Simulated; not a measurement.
# Y2V2O8, r2SCAN: a self-consistent calculation at fixed positions

Program: an electronic-structure code (development build), plane waves with its own PAW datasets. The cell is a slab in vacuum. It was generated, and needn't be a real material.

## Input

Lengths are in Å, energies in eV and positions fractional. Keys for the starting density, mixing and convergence are left out.

```yaml
crystal:
  lattice:
    - [5.965049, 0.0, 0.0]
    - [-2.707221, -5.464851, 0.0]
    - [0.0, 0.0, 21.13700111]
  atoms:
    - { symbol: "Y", position: [0.829221, 0.573743, 0.52287543] }
    - { symbol: "Y", position: [0.826844, 0.082294, 0.40262869] }
    - { symbol: V, position: [0.334403, 0.579422, 0.40213841] }
    - { symbol: V, position: [0.326941, 0.064134, 0.52168205] }
    - { symbol: O, position: [0.073595, 0.492581, 0.44696209] }
    - { symbol: O, position: [0.067504, 0.997237, 0.48199853] }
    - { symbol: O, position: [0.754474, 0.803079, 0.59786159] }
    - { symbol: O, position: [0.246663, 0.796015, 0.56610747] }
    - { symbol: O, position: [0.602123, 0.157785, 0.47843596] }
    - { symbol: O, position: [0.916954, 0.337236, 0.5959925] }
    - { symbol: O, position: [0.414804, 0.334894, 0.56592204] }
    - { symbol: O, position: [0.59402, 0.655036, 0.44776775] }
kpoints:
  mp_grid: { grid: [4, 4, 1], shift: [0.0, 0.5, 0.0] }
magnetization:
  spin_polarized: false
scf:
  occupations: { method: fermi_dirac }
  lower_state_search: "off"
hamiltonian:
  pseudopotentials: { kind: paw }
  xc: r2scan
efield:
  axis: 3
  dipole_correction: true
  amplitude: 0.205
basis:
  ecutwfc: 500
```

## Result

- Free energy: -18098.3188 eV per cell, -1508.1932 eV per atom (its zero depends on the PAW datasets)
- Energy extrapolated to zero smearing: -18098.0629 eV per cell
- Valence electrons: 96
- k-points at the start of the run: 8
- Spin: not polarised

Electrons near each atom are the smooth valence density's integral over a sphere (radii in Å: Y 1.40, V 1.40, O 0.95). The spheres may overlap, only waves up to 11 Å⁻¹ are summed, and the values aren't ionic charges.

| Atom | Electrons |
|---|---|
| Y 1 | 8.87 |
| Y 2 | 8.67 |
| V 3 | 13.28 |
| V 4 | 14.64 |
| O 5 | 5.73 |
| O 6 | 5.81 |
| O 7 | 5.21 |
| O 8 | 5.57 |
| O 9 | 5.76 |
| O 10 | 5.19 |
| O 11 | 5.56 |
| O 12 | 5.72 |

Long-wave Fourier components of the smooth valence density, as its integral over the cell times exp(-iG·r), in electrons:

| h k l | d, Å | Re | Im |
|---|---|---|---|
| 0 0 1 | 21.137 | -86.5 | -3.80 |
| 0 0 2 | 10.569 | 61.8 | 5.15 |
| 0 0 3 | 7.046 | -31.2 | -3.51 |
| 0 1 0 | 5.465 | -2.23 | 1.42 |
| 1 0 0 | 5.345 | -1.84 | -3.40 |
| 0 1 1 | 5.291 | 2.06 | 1.70 |
| 0 1 -1 | 5.291 | 0.05 | -3.32 |
| 0 0 4 | 5.284 | 4.70 | 0.18 |
| 1 0 1 | 5.182 | -0.23 | 5.49 |
| 1 0 -1 | 5.182 | 4.11 | 1.88 |
| 1 -1 0 | 5.124 | -0.96 | 0.57 |
| 1 -1 1 | 4.979 | 14.4 | 3.24 |
| 1 -1 -1 | 4.979 | -12.4 | 3.25 |
| 0 1 2 | 4.854 | 0.31 | -5.23 |

This state isn't known to be the ground state.
